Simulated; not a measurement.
# Ag2O2Pd, a composed functional: a self-consistent calculation at fixed positions

Program: an electronic-structure code (development build), plane waves with its own PAW datasets. The cell is a known structure type with other elements put in, then strained and with its atoms displaced. It was generated, and needn't be a real material.

## Input

Lengths are in Å, energies in eV and positions fractional. Keys for the starting density, mixing and convergence are left out.

```yaml
crystal:
  lattice:
    - [3.047831, 0.006888, -0.010499]
    - [-1.51795, 2.619681, 0.001177]
    - [-1.550853, 0.857975, 8.36446]
  atoms:
    - { symbol: Ag, position: [0.187318, 0.743632, 0.647367], spin: 0.0 }
    - { symbol: Ag, position: [0.816322, 0.259524, 0.360645], spin: 0.0 }
    - { symbol: O, position: [0.380043, 0.627282, 0.127646], spin: 0.0 }
    - { symbol: O, position: [0.639524, 0.369116, 0.883395], spin: 0.0 }
    - { symbol: Pd, position: [0.039686, 0.035908, 0.991848], spin: 1.0 }
kpoints:
  mp_grid: { grid: [7, 7, 2], shift: [0, 0, 0] }
magnetization:
  spin_polarized: true
scf:
  occupations: { method: fermi_dirac, width: 0.0537 }
hamiltonian:
  pseudopotentials: { kind: paw }
  xc: { exchange: pbesol, correlation: pbesol, exx: { coeff: 0.353 } }
basis:
  ecutwfc: 420
```

## Result

- Free energy: -23163.8592 eV per cell, -4632.7718 eV per atom (its zero depends on the PAW datasets)
- Energy extrapolated to zero smearing: -23163.8592 eV per cell
- Valence electrons: 68
- k-points at the start of the run: 50
- Spin: collinear
- Total spin moment of the cell: about 0.7 μB

Electrons near each atom are the smooth valence density's integral over a sphere (radii in Å: Ag 1.40, O 0.95, Pd 1.40). The spheres may overlap, only waves up to 11 Å⁻¹ are summed, and the values aren't ionic charges. The spin moments are the program's own, from other spheres that don't overlap.

| Atom | Electrons | Spin moment, μB |
|---|---|---|
| Ag 1 | 17.95 | 0.00 |
| Ag 2 | 17.93 | 0.00 |
| O 3 | 5.64 | 0.08 |
| O 4 | 5.75 | 0.07 |
| Pd 5 | 17.92 | 0.48 |

Long-wave Fourier components of the smooth valence density, as its integral over the cell times exp(-iG·r), in electrons:

| h k l | d, Å | Re | Im |
|---|---|---|---|
| 0 0 1 | 8.360 | 2.88 | 1.11 |
| 0 0 2 | 4.180 | 7.46 | 1.71 |
| 0 0 3 | 2.787 | 26.6 | 0.59 |
| 1 0 0 | 2.624 | 13.4 | -2.26 |
| 1 -1 -1 | 2.617 | 11.3 | -0.38 |
| 0 1 0 | 2.610 | 3.27 | -2.34 |
| 1 0 -1 | 2.588 | -11.9 | -3.25 |
| 1 -1 0 | 2.572 | -11.3 | -0.18 |
| 0 1 1 | 2.566 | -6.78 | -1.15 |
| 1 -1 -2 | 2.429 | 13.6 | -0.59 |
| 1 0 1 | 2.427 | 11.8 | -1.51 |
| 0 1 -1 | 2.422 | 18.8 | -2.67 |
| 1 0 -2 | 2.344 | 30.0 | -2.42 |
| 1 -1 1 | 2.325 | 31.1 | -0.72 |

This state isn't known to be the ground state.
